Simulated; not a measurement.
# YRu2Sn2, PBE: a self-consistent calculation at fixed positions

Program: an electronic-structure code (development build), plane waves with its own PAW datasets. The cell is a known structure type with other elements put in, then strained and with its atoms displaced. It was generated, and needn't be a real material.

## Input

Lengths are in Å, energies in eV and positions fractional. Keys for the starting density, mixing and convergence are left out.

```yaml
crystal:
  lattice:
    - [-0.003869, 4.416175, -0.003177]
    - [4.430495, -0.003869, -0.006336]
    - [2.22069, 2.209851, -5.240462]
  atoms:
    - { symbol: "Y", position: [0.983343, 0.996229, 0.997484] }
    - { symbol: Ru, position: [0.742528, 0.230547, 0.497479] }
    - { symbol: Ru, position: [0.265512, 0.748966, 0.522953] }
    - { symbol: Sn, position: [0.41165, 0.403473, 0.259569] }
    - { symbol: Sn, position: [0.616886, 0.612055, 0.739665] }
kpoints:
  mp_grid: { grid: [5, 5, 4], shift: [0.5, 0.0, 0.0] }
magnetization:
  spin_polarized: false
scf:
  occupations: { method: fermi_dirac }
  lower_state_search: "off"
hamiltonian:
  pseudopotentials: { kind: paw }
  xc: pbe
basis:
  ecutwfc: 420
```

## Result

- Free energy: -27654.7119 eV per cell, -5530.9424 eV per atom (its zero depends on the PAW datasets)
- Energy extrapolated to zero smearing: -27654.6583 eV per cell
- Valence electrons: 71
- k-points at the start of the run: 51
- Spin: not polarised

Electrons near each atom are the smooth valence density's integral over a sphere (radii in Å: Y 1.40, Ru 1.40, Sn 1.40). The spheres may overlap, only waves up to 11 Å⁻¹ are summed, and the values aren't ionic charges.

| Atom | Electrons |
|---|---|
| Y 1 | 8.74 |
| Ru 2 | 15.34 |
| Ru 3 | 15.36 |
| Sn 4 | 12.74 |
| Sn 5 | 12.83 |

Long-wave Fourier components of the smooth valence density, as its integral over the cell times exp(-iG·r), in electrons:

| h k l | d, Å | Re | Im |
|---|---|---|---|
| 0 0 1 | 5.236 | -20.1 | 1.86 |
| 0 1 1 | 4.085 | -7.72 | 0.81 |
| 0 1 0 | 4.076 | -7.74 | 1.04 |
| 1 0 1 | 4.071 | -0.50 | 1.50 |
| 1 0 0 | 4.067 | -11.0 | 2.23 |
| 1 -1 0 | 3.131 | 2.25 | 1.57 |
| 1 1 1 | 3.125 | 1.51 | -0.89 |
| 0 1 2 | 2.746 | 21.4 | -0.55 |
| 1 0 2 | 2.740 | 13.5 | 0.17 |
| 0 1 -1 | 2.738 | 14.9 | -0.42 |
| 1 0 -1 | 2.736 | 14.2 | -0.48 |
| 1 -1 -1 | 2.688 | 21.0 | -0.11 |
| 1 1 2 | 2.687 | 15.4 | 0.01 |
| 1 -1 1 | 2.686 | 20.4 | -2.17 |

This state isn't known to be the ground state.
